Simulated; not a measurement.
# Al2F2O8, a composed functional: a self-consistent calculation at fixed positions

Program: an electronic-structure code (development build), plane waves with its own PAW datasets. The cell is a known structure type with other elements put in, at an estimated volume, with no exact symmetry. It was generated, and needn't be a real material.

## Input

Lengths are in Å, energies in eV and positions fractional. Keys for the starting density, mixing and convergence are left out.

```yaml
crystal:
  lattice:
    - [4.78654345, -0.01236483, 0.03558686]
    - [-2.37442325, 4.33456289, 0.05102062]
    - [0.05814974, 0.12907337, 8.20861885]
  atoms:
    - { symbol: Al, position: [0.353395, 0.633276, 0.062705] }
    - { symbol: Al, position: [0.630595, 0.353371, 0.566256] }
    - { symbol: F, position: [0.322316, 0.704686, 0.439449] }
    - { symbol: F, position: [0.679004, 0.286104, 0.934823] }
    - { symbol: O, position: [0.339658, 0.670576, 0.259927] }
    - { symbol: O, position: [0.668625, 0.328632, 0.764046] }
    - { symbol: O, position: [0.53401, 0.970264, 0.974712] }
    - { symbol: O, position: [0.455012, 0.016734, 0.477413] }
    - { symbol: O, position: [0.999048, 0.448476, 0.988946] }
    - { symbol: O, position: [0.986171, 0.549536, 0.484636] }
    - { symbol: O, position: [0.532577, 0.435376, 0.027391] }
    - { symbol: O, position: [0.465961, 0.553816, 0.525462] }
kpoints:
  mp_grid: { grid: [4, 4, 3], shift: [0.5, 0.0, 0.0] }
magnetization:
  spin_polarized: false
scf:
  occupations: { method: methfessel_paxton, width: 0.2131 }
  lower_state_search: "off"
hamiltonian:
  pseudopotentials: { kind: paw }
  xc: { exchange: r2scan, correlation: pbe }
basis:
  ecutwfc: 500
```

## Result

- Free energy: -7201.0145 eV per cell, -600.0845 eV per atom (its zero depends on the PAW datasets)
- Energy extrapolated to zero smearing: -7201.0153 eV per cell
- Valence electrons: 68
- k-points at the start of the run: 24
- Spin: not polarised

Electrons near each atom are the smooth valence density's integral over a sphere (radii in Å: Al 1.40, F 0.96, O 0.95). The spheres may overlap, only waves up to 11 Å⁻¹ are summed, and the values aren't ionic charges.

| Atom | Electrons |
|---|---|
| Al 1 | 6.10 |
| Al 2 | 6.07 |
| F 3 | 7.08 |
| F 4 | 7.14 |
| O 5 | 5.78 |
| O 6 | 5.87 |
| O 7 | 5.90 |
| O 8 | 5.87 |
| O 9 | 5.86 |
| O 10 | 5.83 |
| O 11 | 5.83 |
| O 12 | 5.90 |

Long-wave Fourier components of the smooth valence density, as its integral over the cell times exp(-iG·r), in electrons:

| h k l | d, Å | Re | Im |
|---|---|---|---|
| 0 0 1 | 8.205 | 0.12 | 0.02 |
| 0 1 0 | 4.327 | -18.7 | -0.08 |
| 1 0 0 | 4.191 | -21.3 | 0.18 |
| 1 -1 0 | 4.186 | -24.7 | -0.15 |
| 0 0 2 | 4.102 | 28.6 | 9.24 |
| 0 1 1 | 3.878 | 13.1 | -13.9 |
| 0 1 -1 | 3.778 | -12.4 | -14.5 |
| 1 0 1 | 3.775 | -12.8 | 12.3 |
| 1 -1 -1 | 3.733 | -10.6 | -3.16 |
| 1 -1 1 | 3.724 | 9.48 | -3.99 |
| 1 0 -1 | 3.691 | 12.6 | 12.2 |
| 0 1 2 | 3.025 | -5.56 | 2.16 |
| 1 0 2 | 2.973 | -6.71 | -1.65 |
| 1 -1 -2 | 2.934 | -9.44 | 11.4 |

This state isn't known to be the ground state.
